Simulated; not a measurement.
# KAg2BiS4, PBE: a self-consistent calculation at fixed positions

Program: an electronic-structure code (development build), plane waves with its own PAW datasets. The cell is a known structure type with other elements put in, then strained and with its atoms displaced. It was generated, and needn't be a real material.

## Input

Lengths are in Å, energies in eV and positions fractional. Keys for the starting density, mixing and convergence are left out.

```yaml
crystal:
  lattice:
    - [-3.454502, 3.4224, 4.145401]
    - [3.475929, -3.491537, 4.219092]
    - [3.45182, 3.488856, -4.201657]
  atoms:
    - { symbol: K, position: [0.476612, 0.496583, 0.964877] }
    - { symbol: Ag, position: [0.755756, 0.261784, 0.525992] }
    - { symbol: Ag, position: [0.230566, 0.745284, 0.479267] }
    - { symbol: Bi, position: [0.00712, 0.99777, 0.009783] }
    - { symbol: S, position: [0.346676, 0.334922, 0.380698] }
    - { symbol: S, position: [0.702826, 0.074798, 0.021047] }
    - { symbol: S, position: [0.945319, 0.950503, 0.643912] }
    - { symbol: S, position: [0.052065, 0.675787, 0.003869] }
kpoints:
  mp_grid: { grid: [4, 4, 4], shift: [0.0, 0.0, 0.0] }
magnetization:
  spin_polarized: false
scf:
  occupations: { method: fermi_dirac }
  lower_state_search: "off"
hamiltonian:
  pseudopotentials: { kind: paw }
  xc: pbe
basis:
  ecutwfc: 420
```

## Result

- Free energy: -32721.0970 eV per cell, -4090.1371 eV per atom (its zero depends on the PAW datasets)
- Energy extrapolated to zero smearing: -32721.0967 eV per cell
- Valence electrons: 86
- k-points at the start of the run: 36
- Spin: not polarised

Electrons near each atom are the smooth valence density's integral over a sphere (radii in Å: K 1.40, Ag 1.40, Bi 1.40, S 1.32). The spheres may overlap, only waves up to 11 Å⁻¹ are summed, and the values aren't ionic charges.

| Atom | Electrons |
|---|---|
| K 1 | 7.82 |
| Ag 2 | 17.94 |
| Ag 3 | 17.89 |
| Bi 4 | 13.93 |
| S 5 | 5.53 |
| S 6 | 5.63 |
| S 7 | 5.67 |
| S 8 | 5.64 |

Long-wave Fourier components of the smooth valence density, as its integral over the cell times exp(-iG·r), in electrons:

| h k l | d, Å | Re | Im |
|---|---|---|---|
| 0 1 -1 | 5.371 | 6.71 | 1.81 |
| 0 1 0 | 5.348 | 7.05 | -0.52 |
| 1 0 -1 | 5.322 | 12.4 | 0.28 |
| 1 0 0 | 5.285 | 12.0 | -0.74 |
| 1 -1 0 | 4.894 | -11.4 | -1.97 |
| 0 0 1 | 4.891 | -11.0 | 1.11 |
| 1 1 -1 | 4.182 | -15.4 | -1.02 |
| 1 -1 -1 | 3.464 | 33.0 | 1.20 |
| 1 -1 1 | 3.455 | 32.4 | 3.08 |
| 0 2 -1 | 3.204 | 39.5 | -11.3 |
| 1 1 -2 | 3.191 | 38.8 | 9.78 |
| 1 1 0 | 3.166 | 40.6 | 11.3 |
| 2 0 -1 | 3.156 | 38.6 | -6.30 |
| 1 -2 1 | 2.917 | 4.30 | 2.82 |

This state isn't known to be the ground state.
